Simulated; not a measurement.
# SbNaF5, r2SCAN: a self-consistent calculation at fixed positions

Program: an electronic-structure code (development build), plane waves with its own PAW datasets. The cell is a crystal's, with a point defect. It was generated, and needn't be a real material.

## Input

Lengths are in Å, energies in eV and positions fractional. Keys for the starting density, mixing and convergence are left out.

```yaml
crystal:
  lattice:
    - [-0.000197, 4.142004, 4.141982]
    - [4.142147, -0.000201, 4.141986]
    - [4.141984, 4.141845, -3.9e-05]
  atoms:
    - { symbol: Sb, position: [0.001286, 0.016071, 0.998784] }
    - { symbol: Na, position: [0.490186, 0.502253, 0.518231] }
    - { symbol: F, position: [0.775021, 0.224489, 0.236107] }
    - { symbol: F, position: [0.210516, 0.784116, 0.218379] }
    - { symbol: F, position: [0.220231, 0.774322, 0.780841] }
    - { symbol: F, position: [0.228332, 0.237112, 0.765997] }
    - { symbol: F, position: [0.771728, 0.765654, 0.233281] }
kpoints:
  mp_grid: { grid: [4, 4, 4], shift: [0.0, 0.0, 0.0] }
magnetization:
  spin_polarized: false
scf:
  occupations: { method: fermi_dirac }
  lower_state_search: "off"
hamiltonian:
  pseudopotentials: { kind: paw }
  xc: r2scan
basis:
  ecutwfc: 500
```

## Result

- Free energy: -12038.6230 eV per cell, -1719.8033 eV per atom (its zero depends on the PAW datasets)
- Energy extrapolated to zero smearing: -12038.5675 eV per cell
- Valence electrons: 59
- k-points at the start of the run: 36
- Spin: not polarised

Electrons near each atom are the smooth valence density's integral over a sphere (radii in Å: Sb 1.40, Na 1.40, F 0.96). The spheres may overlap, only waves up to 11 Å⁻¹ are summed, and the values aren't ionic charges.

| Atom | Electrons |
|---|---|
| Sb 1 | 14.36 |
| Na 2 | 8.34 |
| F 3 | 6.80 |
| F 4 | 6.85 |
| F 5 | 6.78 |
| F 6 | 6.80 |
| F 7 | 6.74 |

Long-wave Fourier components of the smooth valence density, as its integral over the cell times exp(-iG·r), in electrons:

| h k l | d, Å | Re | Im |
|---|---|---|---|
| 0 1 0 | 4.783 | 8.20 | 5.31 |
| 1 0 0 | 4.783 | 9.29 | -6.72 |
| 0 0 1 | 4.783 | 8.17 | -5.46 |
| 1 1 1 | 4.783 | 8.37 | -6.87 |
| 0 1 1 | 4.142 | 24.7 | -1.51 |
| 1 0 1 | 4.142 | 37.3 | -3.38 |
| 1 1 0 | 4.142 | 24.4 | -0.24 |
| 1 -1 0 | 2.929 | 10.8 | -1.04 |
| 1 0 -1 | 2.929 | -0.41 | 0.62 |
| 1 2 1 | 2.929 | -0.68 | -1.68 |
| 0 1 -1 | 2.929 | 10.2 | 2.55 |
| 2 1 1 | 2.929 | 10.6 | -3.51 |
| 1 1 2 | 2.929 | 10.5 | -3.29 |
| 1 -1 -1 | 2.498 | -0.23 | -5.49 |

This state isn't known to be the ground state.
